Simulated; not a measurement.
# AgI, a composed functional: a self-consistent calculation at fixed positions

Program: an electronic-structure code (development build), plane waves with its own PAW datasets. The cell is a known structure type with other elements put in, at an estimated volume. It was generated, and needn't be a real material.

## Input

Lengths are in Å, energies in eV and positions fractional. Keys for the starting density, mixing and convergence are left out.

```yaml
crystal:
  lattice:
    - [0.0, 3.066845, 3.066845]
    - [3.066845, 0.0, 3.066845]
    - [3.066845, 3.066845, 0.0]
  atoms:
    - { symbol: Ag, position: [0.0, 0.0, 0.0] }
    - { symbol: I, position: [0.5, 0.5, 0.5] }
kpoints:
  mp_grid: { grid: [5, 5, 5], shift: [0.0, 0.0, 0.0] }
magnetization:
  spin_polarized: false
scf:
  occupations: { method: cold, width: 0.0126 }
  lower_state_search: "off"
hamiltonian:
  pseudopotentials: { kind: paw }
  xc: { exchange: rpbe, correlation: pbe }
basis:
  ecutwfc: 420
```

## Result

- Free energy: -15120.9339 eV per cell, -7560.4670 eV per atom (its zero depends on the PAW datasets)
- Energy extrapolated to zero smearing: -15120.9339 eV per cell
- Valence electrons: 36
- k-points at the start of the run: 10
- Spin: not polarised

Electrons near each atom are the smooth valence density's integral over a sphere (radii in Å: Ag 1.40, I 1.40). The spheres may overlap, only waves up to 11 Å⁻¹ are summed, and the values aren't ionic charges.

| Atom | Electrons |
|---|---|
| Ag 1 | 17.88 |
| I 2 | 15.11 |

Long-wave Fourier components of the smooth valence density, as its integral over the cell times exp(-iG·r), in electrons:

| h k l | d, Å | Re | Im |
|---|---|---|---|
| 0 0 1 | 3.541 | 2.53 | 0.00 |
| 0 1 0 | 3.541 | 2.53 | 0.00 |
| 1 0 0 | 3.541 | 2.53 | 0.00 |
| 1 1 1 | 3.541 | 2.53 | 0.00 |
| 0 1 1 | 3.067 | 23.1 | 0.00 |
| 1 0 1 | 3.067 | 23.1 | 0.00 |
| 1 1 0 | 3.067 | 23.1 | 0.00 |
| 1 2 1 | 2.169 | 16.5 | 0.00 |
| 2 1 1 | 2.169 | 16.5 | 0.00 |
| 0 1 -1 | 2.169 | 16.5 | 0.00 |
| 1 0 -1 | 2.169 | 16.5 | 0.00 |
| 1 1 2 | 2.169 | 16.5 | 0.00 |
| 1 -1 0 | 2.169 | 16.5 | 0.00 |
| 0 1 2 | 1.849 | 1.75 | 0.00 |

This state isn't known to be the ground state.
